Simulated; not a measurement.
# Sm2O2Cl2, PBE: a self-consistent calculation at fixed positions

Program: an electronic-structure code (development build), plane waves with its own PAW datasets. The cell is strained, with displaced atoms. It was generated, and needn't be a real material.

## Input

Lengths are in Å, energies in eV and positions fractional. Keys for the starting density, mixing and convergence are left out.

```yaml
crystal:
  lattice:
    - [3.973328, 0.015062, 0.045723]
    - [0.015062, 4.118426, 0.003931]
    - [0.077174, 0.006636, 6.985187]
  atoms:
    - { symbol: Sm, position: [0.00273, 0.50075, 0.168936] }
    - { symbol: Sm, position: [0.528731, 0.98511, 0.839731] }
    - { symbol: O, position: [0.994456, 0.01325, 0.997205] }
    - { symbol: O, position: [0.502875, 0.500665, 0.007743] }
    - { symbol: Cl, position: [0.985954, 0.502612, 0.622569] }
    - { symbol: Cl, position: [0.487204, 0.992861, 0.373781] }
kpoints:
  mp_grid: { grid: [5, 5, 3], shift: [0.5, 0.0, 0.0] }
magnetization:
  spin_polarized: true
scf:
  occupations: { method: gaussian, width: 0.0152 }
hamiltonian:
  pseudopotentials: { kind: paw }
  xc: pbe
basis:
  ecutwfc: 420
```

## Result

- Free energy: -19794.2162 eV per cell, -3299.0360 eV per atom (its zero depends on the PAW datasets)
- Energy extrapolated to zero smearing: -19794.2162 eV per cell
- Valence electrons: 58
- k-points at the start of the run: 38
- Spin: collinear
- Total spin moment of the cell: about 10.0 μB

Electrons near each atom are the smooth valence density's integral over a sphere (radii in Å: Sm 1.40, O 0.95, Cl 1.28). The spheres may overlap, only waves up to 11 Å⁻¹ are summed, and the values aren't ionic charges. The spin moments are the program's own, from other spheres that don't overlap.

| Atom | Electrons | Spin moment, μB |
|---|---|---|
| Sm 1 | 13.67 | 4.97 |
| Sm 2 | 13.70 | 4.92 |
| O 3 | 5.70 | -0.14 |
| O 4 | 5.69 | -0.15 |
| Cl 5 | 6.21 | -0.04 |
| Cl 6 | 6.21 | -0.04 |

Long-wave Fourier components of the smooth valence density, as its integral over the cell times exp(-iG·r), in electrons:

| h k l | d, Å | Re | Im |
|---|---|---|---|
| 0 0 1 | 6.984 | 16.8 | -0.67 |
| 0 1 0 | 4.118 | -0.07 | 0.97 |
| 1 0 0 | 3.973 | 0.16 | 2.08 |
| 0 1 1 | 3.550 | -0.14 | 11.2 |
| 0 1 -1 | 3.545 | 1.15 | -11.3 |
| 0 0 2 | 3.492 | 0.61 | 0.20 |
| 1 0 1 | 3.487 | -2.60 | -9.33 |
| 1 0 -1 | 3.420 | 1.69 | 11.4 |
| 1 1 0 | 2.870 | -14.3 | -0.06 |
| 1 -1 0 | 2.849 | -13.9 | 2.35 |
| 1 1 1 | 2.671 | 4.12 | 0.70 |
| 0 1 2 | 2.666 | -0.06 | 19.2 |
| 0 1 -2 | 2.661 | 1.30 | -20.5 |
| 1 0 2 | 2.652 | -1.49 | -18.8 |

This state isn't known to be the ground state. An open f shell has many self-consistent states, and a run often ends in a higher one.
